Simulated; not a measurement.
# CaMg2Ru2, PBE: a self-consistent calculation at fixed positions

Program: an electronic-structure code (development build), plane waves with its own PAW datasets. The cell is a known structure type with other elements put in, at an estimated volume. It was generated, and needn't be a real material.

## Input

Lengths are in Å, energies in eV and positions fractional. Keys for the starting density, mixing and convergence are left out.

```yaml
crystal:
  lattice:
    - [2.068054, 3.581974, 0.0]
    - [-2.068054, 3.581974, 0.0]
    - [0.0, 0.0, 6.795034]
  atoms:
    - { symbol: Ca, position: [0.0, 0.0, 0.0] }
    - { symbol: Mg, position: [0.3333, 0.3334, 0.6342] }
    - { symbol: Mg, position: [0.6667, 0.6666, 0.3658] }
    - { symbol: Ru, position: [0.3333, 0.3334, 0.2507] }
    - { symbol: Ru, position: [0.6667, 0.6666, 0.7493] }
kpoints:
  mp_grid: { grid: [5, 5, 3], shift: [0.0, 0.0, 0.0] }
magnetization:
  spin_polarized: false
scf:
  occupations: { method: fermi_dirac }
  lower_state_search: "off"
hamiltonian:
  pseudopotentials: { kind: paw }
  xc: pbe
basis:
  ecutwfc: 420
```

## Result

- Free energy: -17417.7727 eV per cell, -3483.5545 eV per atom (its zero depends on the PAW datasets)
- Energy extrapolated to zero smearing: -17417.6361 eV per cell
- Valence electrons: 62
- k-points at the start of the run: 24
- Spin: not polarised

Electrons near each atom are the smooth valence density's integral over a sphere (radii in Å: Ca 1.40, Mg 1.40, Ru 1.40). The spheres may overlap, only waves up to 11 Å⁻¹ are summed, and the values aren't ionic charges.

| Atom | Electrons |
|---|---|
| Ca 1 | 8.62 |
| Mg 2 | 9.38 |
| Mg 3 | 9.38 |
| Ru 4 | 15.14 |
| Ru 5 | 15.14 |

Long-wave Fourier components of the smooth valence density, as its integral over the cell times exp(-iG·r), in electrons:

| h k l | d, Å | Re | Im |
|---|---|---|---|
| 0 0 1 | 6.795 | -3.67 | 0.00 |
| 0 1 0 | 3.582 | -12.4 | 0.00 |
| 1 0 0 | 3.582 | -12.4 | 0.00 |
| 1 1 0 | 3.582 | -12.4 | 0.00 |
| 0 0 2 | 3.397 | -17.1 | 0.00 |
| 0 1 1 | 3.169 | 2.55 | 0.00 |
| 0 1 -1 | 3.169 | 19.0 | 0.00 |
| 1 0 1 | 3.169 | 2.54 | 0.00 |
| 1 0 -1 | 3.169 | 18.9 | 0.00 |
| 1 1 1 | 3.169 | 18.9 | 0.00 |
| 1 1 -1 | 3.169 | 2.54 | 0.00 |
| 0 1 2 | 2.465 | 2.41 | 0.00 |
| 0 1 -2 | 2.465 | 24.2 | 0.00 |
| 1 0 2 | 2.465 | 2.40 | 0.00 |

This state isn't known to be the ground state.
